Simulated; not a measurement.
# Os4As8, a composed functional: a self-consistent calculation at fixed positions

Program: an electronic-structure code (development build), plane waves with its own PAW datasets. The cell is strained, with displaced atoms. It was generated, and needn't be a real material.

## Input

Lengths are in Å, energies in eV and positions fractional. Keys for the starting density, mixing and convergence are left out.

```yaml
crystal:
  lattice:
    - [5.399754, -0.061447, -0.114286]
    - [-0.070184, 6.155698, -0.023027]
    - [-0.126596, -0.022332, 5.984779]
  atoms:
    - { symbol: Os, position: [0.018891, 0.012829, 0.006517] }
    - { symbol: Os, position: [0.99195, 0.003541, 0.486557] }
    - { symbol: Os, position: [0.536152, 0.494263, 0.231589] }
    - { symbol: Os, position: [0.528536, 0.509403, 0.760339] }
    - { symbol: As, position: [0.160903, 0.392819, 0.021225] }
    - { symbol: As, position: [0.159038, 0.379016, 0.503914] }
    - { symbol: As, position: [0.843471, 0.636497, 0.988557] }
    - { symbol: As, position: [0.812009, 0.634402, 0.514253] }
    - { symbol: As, position: [0.704315, 0.143464, 0.238276] }
    - { symbol: As, position: [0.658957, 0.136589, 0.763276] }
    - { symbol: As, position: [0.34577, 0.881983, 0.276943] }
    - { symbol: As, position: [0.293675, 0.855621, 0.772259] }
kpoints:
  mp_grid: { grid: [4, 3, 3], shift: [0.0, 0.0, 0.0] }
magnetization:
  spin_polarized: false
scf:
  occupations: { method: tetrahedron }
  lower_state_search: "off"
hamiltonian:
  pseudopotentials: { kind: paw }
  xc: { exchange: b88, correlation: vwn5 }
basis:
  ecutwfc: 420
```

## Result

- Free energy: -85279.5086 eV per cell, -7106.6257 eV per atom (its zero depends on the PAW datasets)
- Valence electrons: 184
- k-points at the start of the run: 19
- Spin: not polarised

Electrons near each atom are the smooth valence density's integral over a sphere (radii in Å: Os 1.40, As 1.40). The spheres may overlap, only waves up to 11 Å⁻¹ are summed, and the values aren't ionic charges.

| Atom | Electrons |
|---|---|
| Os 1 | 15.33 |
| Os 2 | 15.26 |
| Os 3 | 15.27 |
| Os 4 | 15.37 |
| As 5 | 14.52 |
| As 6 | 14.27 |
| As 7 | 14.80 |
| As 8 | 14.72 |
| As 9 | 14.75 |
| As 10 | 14.32 |
| As 11 | 14.34 |
| As 12 | 14.49 |

Long-wave Fourier components of the smooth valence density, as the integral over the cell of the density times exp(-iG·r), in electrons:

| h k l | d, Å | Re | Im |
|---|---|---|---|
| 0 1 0 | 6.154 | -2.61 | 0.40 |
| 0 0 1 | 5.981 | 4.13 | -0.94 |
| 1 0 0 | 5.395 | 4.88 | 5.59 |
| 0 1 -1 | 4.307 | 3.22 | 1.57 |
| 0 1 1 | 4.272 | -7.06 | -4.05 |
| 1 -1 0 | 4.104 | 13.0 | -3.86 |
| 1 0 -1 | 4.093 | -1.15 | 0.14 |
| 1 1 0 | 4.011 | 18.8 | -5.89 |
| 1 0 1 | 3.924 | 0.49 | -1.91 |
| 1 -1 -1 | 3.427 | -7.59 | -1.37 |
| 1 1 -1 | 3.390 | 5.01 | 2.83 |
| 1 -1 1 | 3.342 | 3.48 | -2.58 |
| 1 1 1 | 3.276 | 0.67 | 2.30 |
| 0 2 0 | 3.077 | 31.8 | -2.44 |

This state isn't known to be the ground state.
